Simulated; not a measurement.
# CsZn4As3, a composed functional: a self-consistent calculation at fixed positions

Program: an electronic-structure code (development build), plane waves with its own PAW datasets. The cell is a known structure type with other elements put in, at an estimated volume, with no exact symmetry. It was generated, and needn't be a real material.

## Input

Lengths are in Å, energies in eV and positions fractional. Keys for the starting density, mixing and convergence are left out.

```yaml
crystal:
  lattice:
    - [2.14153335, 3.70942268, -0.02405124]
    - [-2.15263385, 3.71583169, -0.00872731]
    - [-0.03655689, -2.52480133, 11.28594837]
  atoms:
    - { symbol: Cs, position: [0.471668, 0.474381, 0.505771] }
    - { symbol: Zn, position: [0.092847, 0.068652, 0.272124] }
    - { symbol: Zn, position: [0.913984, 0.926082, 0.715851] }
    - { symbol: Zn, position: [0.265124, 0.331633, 0.89515] }
    - { symbol: Zn, position: [0.706883, 0.691191, 0.100668] }
    - { symbol: As, position: [0.239094, 0.236044, 0.680917] }
    - { symbol: As, position: [0.758851, 0.77901, 0.336941] }
    - { symbol: As, position: [0.992104, 0.98115, 0.980198] }
kpoints:
  mp_grid: { grid: [5, 5, 2], shift: [0.5, 0.0, 0.0] }
magnetization:
  spin_polarized: false
scf:
  occupations: { method: methfessel_paxton, width: 0.0154 }
  lower_state_search: "off"
hamiltonian:
  pseudopotentials: { kind: paw }
  xc: { exchange: { b88: 0.41, rpbe: 0.59 }, correlation: lda }
basis:
  ecutwfc: 420
```

## Result

- Free energy: -33889.2447 eV per cell, -4236.1556 eV per atom (its zero depends on the PAW datasets)
- Energy extrapolated to zero smearing: -33889.2447 eV per cell
- Valence electrons: 102
- k-points at the start of the run: 26
- Spin: not polarised

Electrons near each atom are the smooth valence density's integral over a sphere (radii in Å: Cs 1.40, Zn 1.40, As 1.40). The spheres may overlap, only waves up to 11 Å⁻¹ are summed, and the values aren't ionic charges.

| Atom | Electrons |
|---|---|
| Cs 1 | 6.86 |
| Zn 2 | 11.18 |
| Zn 3 | 11.29 |
| Zn 4 | 11.22 |
| Zn 5 | 10.98 |
| As 6 | 14.35 |
| As 7 | 14.21 |
| As 8 | 14.06 |

Long-wave Fourier components of the smooth valence density, as its integral over the cell times exp(-iG·r), in electrons:

| h k l | d, Å | Re | Im |
|---|---|---|---|
| 0 0 1 | 11.274 | 7.01 | 2.95 |
| 0 0 2 | 5.637 | -9.54 | 3.11 |
| 0 0 3 | 3.758 | 31.8 | 1.67 |
| 0 1 0 | 3.700 | 19.1 | 1.34 |
| 1 1 -1 | 3.694 | 22.3 | -1.53 |
| 1 0 0 | 3.686 | 21.0 | -0.85 |
| 1 0 -1 | 3.634 | -11.9 | -2.69 |
| 0 1 -1 | 3.634 | -17.2 | 1.86 |
| 1 1 0 | 3.619 | -12.3 | 3.89 |
| 1 1 -2 | 3.410 | 21.8 | 2.82 |
| 0 1 1 | 3.409 | 25.3 | 0.51 |
| 1 0 1 | 3.386 | 28.9 | 2.11 |
| 1 0 -2 | 3.269 | -10.7 | -0.37 |
| 0 1 -2 | 3.259 | -11.7 | 1.61 |

This state isn't known to be the ground state.
